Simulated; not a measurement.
# MgCuGa3, PBE: a self-consistent calculation at fixed positions

Program: an electronic-structure code (development build), plane waves with its own PAW datasets. The cell is a known structure type with other elements put in, then strained and with its atoms displaced. It was generated, and needn't be a real material.

## Input

Lengths are in Å, energies in eV and positions fractional. Keys for the starting density, mixing and convergence are left out.

```yaml
crystal:
  lattice:
    - [-0.030555, 4.107488, -0.020724]
    - [4.176421, -0.030555, -0.085911]
    - [2.177704, 2.06374, -4.896495]
  atoms:
    - { symbol: Mg, position: [0.156121, 0.130679, 0.722797] }
    - { symbol: Cu, position: [0.506362, 0.530783, 0.951587] }
    - { symbol: Ga, position: [0.882847, 0.378117, 0.24177] }
    - { symbol: Ga, position: [0.375191, 0.897735, 0.226564] }
    - { symbol: Ga, position: [0.758694, 0.739845, 0.489555] }
kpoints:
  mp_grid: { grid: [5, 5, 4], shift: [0.0, 0.0, 0.5] }
magnetization:
  spin_polarized: false
scf:
  occupations: { method: fermi_dirac, width: 0.1416 }
  lower_state_search: "off"
hamiltonian:
  pseudopotentials: { kind: paw }
  xc: pbe
basis:
  ecutwfc: 420
```

## Result

- Free energy: -19897.5388 eV per cell, -3979.5078 eV per atom (its zero depends on the PAW datasets)
- Energy extrapolated to zero smearing: -19897.4916 eV per cell
- Valence electrons: 68
- k-points at the start of the run: 50
- Spin: not polarised

Electrons near each atom are the smooth valence density's integral over a sphere (radii in Å: Mg 1.40, Cu 1.40, Ga 1.40). The spheres may overlap, only waves up to 11 Å⁻¹ are summed, and the values aren't ionic charges.

| Atom | Electrons |
|---|---|
| Mg 1 | 8.81 |
| Cu 2 | 18.77 |
| Ga 3 | 12.25 |
| Ga 4 | 12.25 |
| Ga 5 | 12.50 |

Long-wave Fourier components of the smooth valence density, as its integral over the cell times exp(-iG·r), in electrons:

| h k l | d, Å | Re | Im |
|---|---|---|---|
| 0 0 1 | 4.840 | 5.92 | -9.34 |
| 0 1 1 | 3.893 | -10.1 | -5.98 |
| 1 0 1 | 3.795 | -10.6 | -10.2 |
| 0 1 0 | 3.775 | -10.2 | 6.62 |
| 1 0 0 | 3.766 | -10.7 | 4.02 |
| 1 -1 0 | 2.950 | 12.2 | -0.99 |
| 1 1 1 | 2.905 | 12.2 | 1.39 |
| 0 1 2 | 2.607 | -19.4 | 5.42 |
| 1 0 2 | 2.550 | -18.7 | 6.05 |
| 1 -1 -1 | 2.544 | 2.28 | -23.0 |
| 1 1 2 | 2.533 | 2.05 | 26.5 |
| 1 0 -1 | 2.524 | -19.7 | -6.52 |
| 0 1 -1 | 2.502 | -15.6 | -4.35 |
| 1 -1 1 | 2.494 | 1.18 | 28.6 |

This state isn't known to be the ground state.
